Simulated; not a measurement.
# Co4Ga2O8, PBE +U: a self-consistent calculation at fixed positions

Program: an electronic-structure code (development build), plane waves with its own PAW datasets. The cell is a known structure type with other elements put in, at an estimated volume. It was generated, and needn't be a real material.

## Input

Lengths are in Å, energies in eV and positions fractional. Keys for the starting density, mixing and convergence are left out.

```yaml
crystal:
  lattice:
    - [-3.41970177, 3.41970177, 3.1545939]
    - [3.41970177, -3.41970177, 3.1545939]
    - [3.41970177, 3.41970177, -3.1545939]
  atoms:
    - { symbol: Co, position: [0.375, 0.282, 0.407] }
    - { symbol: Co, position: [0.718, 0.125, 0.093] }
    - { symbol: Co, position: [0.875, 0.968, 0.593] }
    - { symbol: Co, position: [0.032, 0.625, 0.907] }
    - { symbol: Ga, position: [0.5, 0.5, 0.0] }
    - { symbol: Ga, position: [0.25, 0.75, 0.5] }
    - { symbol: O, position: [0.6266, 0.4455, 0.7969] }
    - { symbol: O, position: [0.5545, 0.3514, 0.1811] }
    - { symbol: O, position: [0.6486, 0.8297, 0.2031] }
    - { symbol: O, position: [0.1703, 0.3734, 0.8189] }
    - { symbol: O, position: [0.1234, 0.4203, 0.3189] }
    - { symbol: O, position: [0.1955, 0.8766, 0.2969] }
    - { symbol: O, position: [0.1014, 0.8045, 0.6811] }
    - { symbol: O, position: [0.5797, 0.8986, 0.7031] }
kpoints:
  mp_grid: { grid: [4, 4, 4], shift: [0.0, 0.0, 0.0] }
magnetization:
  spin_polarized: true
scf:
  occupations: { method: fermi_dirac }
hamiltonian:
  pseudopotentials: { kind: paw }
  xc: pbe
  hubbard:
    projectors: all-electron-ortho-atomic
    sites: [{ species: Co, l: d, u: 2.14, j: 0.74 }]
basis:
  ecutwfc: 420
```

## Result

- Free energy: -32593.3711 eV per cell, -2328.0979 eV per atom (its zero depends on the PAW datasets)
- Energy extrapolated to zero smearing: -32593.2449 eV per cell
- Valence electrons: 142
- k-points at the start of the run: 36 (the crystal's symmetry wasn't imposed)
- Spin: collinear
- Total spin moment of the cell: about 0.0 μB

Electrons near each atom are the smooth valence density's integral over a sphere (radii in Å: Co 1.39, Ga 1.40, O 0.95). The spheres may overlap, only waves up to 11 Å⁻¹ are summed, and the values aren't ionic charges. The spin moments are the program's own, from other spheres that don't overlap.

| Atom | Electrons | Spin moment, μB |
|---|---|---|
| Co 1 | 16.90 | -2.42 |
| Co 2 | 16.90 | 2.42 |
| Co 3 | 16.90 | -2.42 |
| Co 4 | 16.90 | 2.42 |
| Ga 5 | 17.23 | 0.00 |
| Ga 6 | 17.23 | 0.00 |
| O 7 | 5.94 | -0.01 |
| O 8 | 5.94 | 0.01 |
| O 9 | 5.94 | -0.01 |
| O 10 | 5.94 | 0.01 |
| O 11 | 5.94 | -0.01 |
| O 12 | 5.94 | 0.01 |
| O 13 | 5.94 | -0.01 |
| O 14 | 5.94 | 0.01 |

Long-wave Fourier components of the smooth valence density, as its integral over the cell times exp(-iG·r), in electrons:

| h k l | d, Å | Re | Im |
|---|---|---|---|
| 0 1 0 | 4.637 | -3.61 | 3.60 |
| 0 1 -1 | 4.637 | -3.61 | -3.61 |
| 1 0 0 | 4.637 | -3.61 | -3.61 |
| 1 0 -1 | 4.637 | -3.61 | 3.60 |
| 1 -1 1 | 3.420 | -12.7 | 0.00 |
| 1 -1 -1 | 3.420 | -12.7 | 0.00 |
| 0 1 1 | 2.752 | -37.6 | -8.15 |
| 0 1 -2 | 2.752 | -8.15 | 37.6 |
| 1 0 1 | 2.752 | -8.15 | 37.6 |
| 1 0 -2 | 2.752 | -37.6 | -8.15 |
| 1 -2 0 | 2.752 | -8.15 | 37.6 |
| 1 -2 1 | 2.752 | -37.6 | -8.15 |
| 2 -1 0 | 2.752 | -37.6 | 8.15 |
| 2 -1 -1 | 2.752 | -8.15 | -37.6 |

This state isn't known to be the ground state.
